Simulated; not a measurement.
# Ge2P6, a composed functional: a self-consistent calculation at fixed positions

Program: an electronic-structure code (development build), plane waves with its own PAW datasets. The cell is strained, with displaced atoms. It was generated, and needn't be a real material.

## Input

Lengths are in Å, energies in eV and positions fractional. Keys for the starting density, mixing and convergence are left out.

```yaml
crystal:
  lattice:
    - [3.580622, 1.954323, 3.285731]
    - [-3.534749, 1.847968, 3.302267]
    - [-0.069169, -4.034969, 3.437032]
  atoms:
    - { symbol: Ge, position: [0.254416, 0.230244, 0.276354] }
    - { symbol: Ge, position: [0.771844, 0.698616, 0.703191] }
    - { symbol: P, position: [0.812024, 0.206815, 0.832394] }
    - { symbol: P, position: [0.828564, 0.789652, 0.252934] }
    - { symbol: P, position: [0.23199, 0.835269, 0.777103] }
    - { symbol: P, position: [0.209077, 0.758551, 0.216713] }
    - { symbol: P, position: [0.794204, 0.186396, 0.187527] }
    - { symbol: P, position: [0.247576, 0.226074, 0.717732] }
kpoints:
  mp_grid: { grid: [2, 2, 2], shift: [0, 0, 0] }
magnetization:
  spin_polarized: false
scf:
  occupations: { method: fermi_dirac, width: 0.0167 }
hamiltonian:
  pseudopotentials: { kind: paw }
  xc:
    exchange: hjs_pbesol
    correlation: pbesol
    exx: { coeff: 0.151, omega: 0.265 }
basis:
  ecutwfc: 420
```

## Result

The hybrid ran on the mesh above. Its free energy and density were then corrected to a 4×4×4 mesh, by adding the change that a PBEsol run showed between the two meshes.

- Free energy: -12977.8396 eV per cell, -1622.2299 eV per atom (its zero depends on the PAW datasets)
- Valence electrons: 58
- k-points at the start of the run: 8
- Spin: not polarised

Electrons near each atom are the smooth valence density's integral over a sphere (radii in Å: Ge 1.40, P 1.39). The spheres may overlap, only waves up to 11 Å⁻¹ are summed, and the values aren't ionic charges.

| Atom | Electrons |
|---|---|
| Ge 1 | 12.94 |
| Ge 2 | 12.85 |
| P 3 | 5.09 |
| P 4 | 5.24 |
| P 5 | 4.85 |
| P 6 | 4.94 |
| P 7 | 5.34 |
| P 8 | 4.92 |

Long-wave Fourier components of the smooth valence density, as its integral over the cell times exp(-iG·r), in electrons:

| h k l | d, Å | Re | Im |
|---|---|---|---|
| 0 0 1 | 5.211 | -1.78 | -0.60 |
| 1 0 0 | 5.197 | 6.59 | -0.77 |
| 0 1 0 | 5.113 | 3.30 | -0.68 |
| 0 1 1 | 3.946 | -13.4 | -6.09 |
| 1 0 1 | 3.890 | -15.2 | 0.71 |
| 1 1 0 | 3.740 | -15.7 | -2.23 |
| 1 -1 0 | 3.556 | 16.6 | -6.34 |
| 1 0 -1 | 3.500 | 16.0 | -0.14 |
| 0 1 -1 | 3.412 | 16.3 | 2.02 |
| 1 1 1 | 3.339 | 12.1 | 0.32 |
| 1 -1 -1 | 2.977 | -9.22 | 3.03 |
| 1 -1 1 | 2.899 | -3.06 | 1.28 |
| 1 1 -1 | 2.807 | 2.99 | 0.79 |
| 0 0 2 | 2.606 | -21.9 | -2.41 |

This state isn't known to be the ground state.
